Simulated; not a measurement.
# Cu2Se2Pb2O2, PBE +U: a self-consistent calculation at fixed positions

Program: an electronic-structure code (development build), plane waves with its own PAW datasets. The cell is a known structure type with other elements put in, then strained and with its atoms displaced. It was generated, and needn't be a real material.

## Input

Lengths are in Å, energies in eV and positions fractional. Keys for the starting density, mixing and convergence are left out.

```yaml
crystal:
  lattice:
    - [4.35507, -0.015051, 0.005025]
    - [-0.015051, 4.281669, -0.012501]
    - [0.011367, -0.028277, 9.67431]
  atoms:
    - { symbol: Cu, position: [0.749872, 0.262189, 0.491661] }
    - { symbol: Cu, position: [0.259058, 0.75364, 0.512132] }
    - { symbol: Se, position: [0.245753, 0.271386, 0.345036] }
    - { symbol: Se, position: [0.743837, 0.771484, 0.650329] }
    - { symbol: Pb, position: [0.262822, 0.763236, 0.001392] }
    - { symbol: Pb, position: [0.75939, 0.222961, 0.000551] }
    - { symbol: O, position: [0.265224, 0.273325, 0.927618] }
    - { symbol: O, position: [0.728915, 0.756948, 0.065269] }
kpoints:
  mp_grid: { grid: [4, 4, 2], shift: [0.5, 0.5, 0.0] }
magnetization:
  spin_polarized: true
scf:
  occupations: { method: gaussian, width: 0.0808 }
hamiltonian:
  pseudopotentials: { kind: paw }
  xc: pbe
  hubbard:
    projectors: all-electron-ortho-atomic
    sites: [{ species: Cu, l: d, u_eff: 1.93 }]
total_charge: -2
basis:
  ecutwfc: 420
```

## Result

- Free energy: -49116.0468 eV per cell, -6139.5059 eV per atom (its zero depends on the PAW datasets)
- Energy extrapolated to zero smearing: -49116.0468 eV per cell
- Valence electrons: 112
- k-points at the start of the run: 16
- Spin: collinear, with every site's spin moment under 0.01 μB

Electrons near each atom are the smooth valence density's integral over a sphere (radii in Å: Cu 1.40, Se 1.40, Pb 1.40, O 0.95). The spheres may overlap, only waves up to 11 Å⁻¹ are summed, and the values aren't ionic charges.

| Atom | Electrons |
|---|---|
| Cu 1 | 18.42 |
| Cu 2 | 18.43 |
| Se 3 | 15.07 |
| Se 4 | 15.11 |
| Pb 5 | 12.31 |
| Pb 6 | 12.31 |
| O 7 | 5.70 |
| O 8 | 5.77 |

Long-wave Fourier components of the smooth valence density, as its integral over the cell times exp(-iG·r), in electrons:

| h k l | d, Å | Re | Im |
|---|---|---|---|
| 0 0 1 | 9.674 | -17.9 | 0.26 |
| 0 0 2 | 4.837 | 52.5 | -1.01 |
| 1 0 0 | 4.355 | -2.49 | 0.00 |
| 0 1 0 | 4.282 | 1.06 | 0.19 |
| 1 0 1 | 3.975 | -14.6 | -0.95 |
| 1 0 -1 | 3.968 | 14.2 | 0.43 |
| 0 1 -1 | 3.924 | 20.9 | -2.51 |
| 0 1 1 | 3.907 | -15.4 | 2.35 |
| 1 0 2 | 3.240 | 23.0 | 2.02 |
| 1 0 -2 | 3.233 | -26.3 | 0.12 |
| 0 0 3 | 3.225 | 11.2 | 1.89 |
| 0 1 -2 | 3.215 | -31.3 | 4.78 |
| 0 1 2 | 3.197 | 33.2 | -2.76 |
| 1 -1 0 | 3.064 | -13.5 | 5.74 |

This state isn't known to be the ground state.
